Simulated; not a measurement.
# O8Br2Gd2Bi4, PBE: a self-consistent calculation at fixed positions

Program: an electronic-structure code (development build), plane waves with its own PAW datasets. The cell is a slab in vacuum. It was generated, and needn't be a real material.

## Input

Lengths are in Å, energies in eV and positions fractional. Keys for the starting density, mixing and convergence are left out.

```yaml
crystal:
  lattice:
    - [3.805058, 0.0, 0.0]
    - [0.153329, -9.193359, 0.0]
    - [0.0, 0.0, 22.99671335]
  atoms:
    - { symbol: O, position: [0.503435, 0.850594, 0.36961804] }
    - { symbol: O, position: [0.513884, 0.868328, 0.54298927] }
    - { symbol: O, position: [0.005867, 0.861802, 0.45826018] }
    - { symbol: O, position: [0.026093, 0.873682, 0.62642072] }
    - { symbol: O, position: [0.508399, 0.15899, 0.37199776] }
    - { symbol: O, position: [0.525623, 0.171837, 0.54265982] }
    - { symbol: O, position: [0.013661, 0.166965, 0.45810597] }
    - { symbol: O, position: [0.032142, 0.183822, 0.63038197] }
    - { symbol: Br, position: [0.002214, 0.504702, 0.37053979] }
    - { symbol: Br, position: [0.026447, 0.522802, 0.54234089] }
    - { symbol: Gd, position: [0.001657, 0.00803, 0.37075796] }
    - { symbol: Gd, position: [0.024352, 0.023592, 0.54285959] }
    - { symbol: Bi, position: [0.52216, 0.7423, 0.4575014] }
    - { symbol: Bi, position: [0.534475, 0.756541, 0.63023389] }
    - { symbol: Bi, position: [0.513149, 0.292001, 0.45709047] }
    - { symbol: Bi, position: [0.517742, 0.307078, 0.63000608] }
kpoints:
  mp_grid: { grid: [5, 2, 1], shift: [0.0, 0.5, 0.0] }
magnetization:
  spin_polarized: false
scf:
  occupations: { method: fermi_dirac }
  lower_state_search: "off"
hamiltonian:
  pseudopotentials: { kind: paw }
  xc: pbe
efield:
  axis: 3
  dipole_correction: true
basis:
  ecutwfc: 420
```

## Result

- Free energy: -78347.8328 eV per cell, -4896.7396 eV per atom (its zero depends on the PAW datasets)
- Energy extrapolated to zero smearing: -78347.0772 eV per cell
- Valence electrons: 158
- k-points at the start of the run: 5
- Spin: not polarised

Electrons near each atom are the smooth valence density's integral over a sphere (radii in Å: O 0.95, Br 1.40, Gd 1.40, Bi 1.40). The spheres may overlap, only waves up to 11 Å⁻¹ are summed, and the values aren't ionic charges.

| Atom | Electrons |
|---|---|
| O 1 | 5.55 |
| O 2 | 5.66 |
| O 3 | 5.69 |
| O 4 | 5.63 |
| O 5 | 5.55 |
| O 6 | 5.65 |
| O 7 | 5.68 |
| O 8 | 5.59 |
| Br 9 | 5.97 |
| Br 10 | 6.04 |
| Gd 11 | 15.77 |
| Gd 12 | 15.89 |
| Bi 13 | 12.74 |
| Bi 14 | 12.72 |
| Bi 15 | 12.70 |
| Bi 16 | 12.66 |

Long-wave Fourier components of the smooth valence density, as its integral over the cell times exp(-iG·r), in electrons:

| h k l | d, Å | Re | Im |
|---|---|---|---|
| 0 0 1 | 22.997 | -129 | 2.28 |
| 0 0 2 | 11.498 | 60.9 | -2.25 |
| 0 1 0 | 9.193 | 38.4 | -3.75 |
| 0 1 1 | 8.537 | -31.4 | -3.15 |
| 0 1 -1 | 8.537 | -32.0 | 9.64 |
| 0 0 3 | 7.666 | 5.10 | -0.34 |
| 0 1 2 | 7.180 | 15.0 | 4.63 |
| 0 1 -2 | 7.180 | 16.2 | -8.66 |
| 0 1 3 | 5.888 | 1.59 | 1.67 |
| 0 1 -3 | 5.888 | 0.05 | -0.27 |
| 0 0 4 | 5.749 | -34.8 | 3.66 |
| 0 1 4 | 4.875 | -10.1 | -12.4 |
| 0 1 -4 | 4.875 | -8.01 | 12.6 |
| 0 0 5 | 4.599 | 23.1 | -5.57 |

This state isn't known to be the ground state.
